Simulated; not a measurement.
# F6CdCr, r2SCAN: a self-consistent calculation at fixed positions

Program: an electronic-structure code (development build), plane waves with its own PAW datasets. The cell is a known structure type with other elements put in, at an estimated volume. It was generated, and needn't be a real material.

## Input

Lengths are in Å, energies in eV and positions fractional. Keys for the starting density, mixing and convergence are left out.

```yaml
crystal:
  lattice:
    - [5.33131792, 0.0, 0.0]
    - [-2.66565896, 4.6170612, 0.0]
    - [-2.66565896, 1.5390204, 4.70468933]
  atoms:
    - { symbol: F, position: [0.385, 0.96, 0.21] }
    - { symbol: F, position: [0.04, 0.215, 0.21] }
    - { symbol: F, position: [0.785, 0.615, 0.21] }
    - { symbol: F, position: [0.615, 0.04, 0.79] }
    - { symbol: F, position: [0.96, 0.785, 0.79] }
    - { symbol: F, position: [0.215, 0.385, 0.79] }
    - { symbol: Cd, position: [0.0, 0.0, 0.0] }
    - { symbol: Cr, position: [0.5, 0.5, 0.5], spin: 3.0 }
kpoints:
  mp_grid: { grid: [4, 4, 4], shift: [0.0, 0.0, 0.5] }
magnetization:
  spin_polarized: true
scf:
  occupations: { method: fermi_dirac }
hamiltonian:
  pseudopotentials: { kind: paw }
  xc: r2scan
basis:
  ecutwfc: 500
```

## Result

- Free energy: -16503.3339 eV per cell, -2062.9167 eV per atom (its zero depends on the PAW datasets)
- Energy extrapolated to zero smearing: -16503.2825 eV per cell
- Valence electrons: 76
- k-points at the start of the run: 12
- Spin: collinear
- Total spin moment of the cell: about 2.0 μB

Electrons near each atom are the smooth valence density's integral over a sphere (radii in Å: F 0.96, Cd 1.40, Cr 1.40). The spheres may overlap, only waves up to 11 Å⁻¹ are summed, and the values aren't ionic charges. The spin moments are the program's own, from other spheres that don't overlap.

| Atom | Electrons | Spin moment, μB |
|---|---|---|
| F 1 | 6.72 | -0.20 |
| F 2 | 6.72 | -0.20 |
| F 3 | 6.72 | -0.20 |
| F 4 | 6.72 | -0.20 |
| F 5 | 6.72 | -0.20 |
| F 6 | 6.72 | -0.20 |
| Cd 7 | 20.30 | -0.49 |
| Cr 8 | 12.22 | 3.34 |

Long-wave Fourier components of the smooth valence density, as its integral over the cell times exp(-iG·r), in electrons:

| h k l | d, Å | Re | Im |
|---|---|---|---|
| 0 0 1 | 4.705 | 14.8 | 0.00 |
| 1 0 0 | 4.388 | 10.6 | 0.00 |
| 1 -1 -1 | 4.388 | 10.6 | 0.00 |
| 0 1 0 | 4.388 | 10.6 | 0.00 |
| 1 0 -1 | 3.864 | 26.0 | 0.00 |
| 1 -1 0 | 3.864 | 26.0 | 0.00 |
| 0 1 1 | 3.864 | 26.0 | 0.00 |
| 0 1 -1 | 2.804 | 23.3 | 0.00 |
| 1 0 1 | 2.804 | 23.3 | 0.00 |
| 1 -1 -2 | 2.804 | 23.3 | 0.00 |
| 2 -1 -1 | 2.666 | 6.49 | 0.00 |
| 1 1 0 | 2.666 | 6.49 | 0.00 |
| 1 -2 -1 | 2.666 | 6.49 | 0.00 |
| 1 -1 1 | 2.408 | -0.66 | 0.00 |

This state isn't known to be the ground state.
